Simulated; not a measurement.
# O2LiCr, r2SCAN: a self-consistent calculation at fixed positions

Program: an electronic-structure code (development build), plane waves with its own PAW datasets. The cell is disordered. It was generated, and needn't be a real material.

## Input

Lengths are in Å, energies in eV and positions fractional. Keys for the starting density, mixing and convergence are left out.

```yaml
crystal:
  lattice:
    - [3.831746, 0.158262, -0.379684]
    - [-0.590314, 3.363245, 0.321459]
    - [0.525446, -0.496432, 2.872179]
  atoms:
    - { symbol: O, position: [0.106157, 0.619016, 0.92966] }
    - { symbol: O, position: [0.603095, 0.012798, 0.059968] }
    - { symbol: Li, position: [0.580521, 0.498181, 0.64938] }
    - { symbol: Cr, position: [0.038288, 0.050818, 0.472136] }
kpoints:
  mp_grid: { grid: [5, 5, 6], shift: [0.5, 0.0, 0.0] }
magnetization:
  spin_polarized: false
scf:
  occupations: { method: fermi_dirac, width: 0.0108 }
  lower_state_search: "off"
hamiltonian:
  pseudopotentials: { kind: paw }
  xc: r2scan
basis:
  ecutwfc: 500
```

## Result

- Free energy: -4723.2109 eV per cell, -1180.8027 eV per atom (its zero depends on the PAW datasets)
- Energy extrapolated to zero smearing: -4723.2097 eV per cell
- Valence electrons: 29
- k-points at the start of the run: 76
- Spin: not polarised

Electrons near each atom are the smooth valence density's integral over a sphere (radii in Å: O 0.95, Li 1.40, Cr 1.40). The spheres may overlap, only waves up to 11 Å⁻¹ are summed, and the values aren't ionic charges.

| Atom | Electrons |
|---|---|
| O 1 | 5.62 |
| O 2 | 5.58 |
| Li 3 | 3.41 |
| Cr 4 | 13.12 |

Long-wave Fourier components of the smooth valence density, as the integral over the cell of the density times exp(-iG·r), in electrons:

| h k l | d, Å | Re | Im |
|---|---|---|---|
| 1 0 0 | 3.809 | 8.30 | -1.48 |
| 0 1 0 | 3.381 | 8.66 | -0.23 |
| 0 0 1 | 2.940 | -1.96 | 0.18 |
| 1 -1 0 | 2.715 | 2.51 | 1.73 |
| 1 0 1 | 2.398 | -5.98 | 1.26 |
| 1 1 0 | 2.376 | 4.78 | 1.24 |
| 0 1 -1 | 2.331 | -3.73 | 9.43 |
| 1 0 -1 | 2.262 | -7.25 | 1.49 |
| 1 -1 1 | 2.125 | -11.7 | 0.75 |
| 0 1 1 | 2.121 | -6.27 | -0.73 |
| 2 0 0 | 1.904 | 7.71 | -9.50 |
| 1 -1 -1 | 1.886 | -12.7 | 1.49 |
| 1 1 -1 | 1.875 | -7.67 | 7.02 |
| 1 1 1 | 1.822 | -8.31 | 8.05 |

This state isn't known to be the ground state. Spin polarisation was switched off, and a magnetic state may lie much lower.
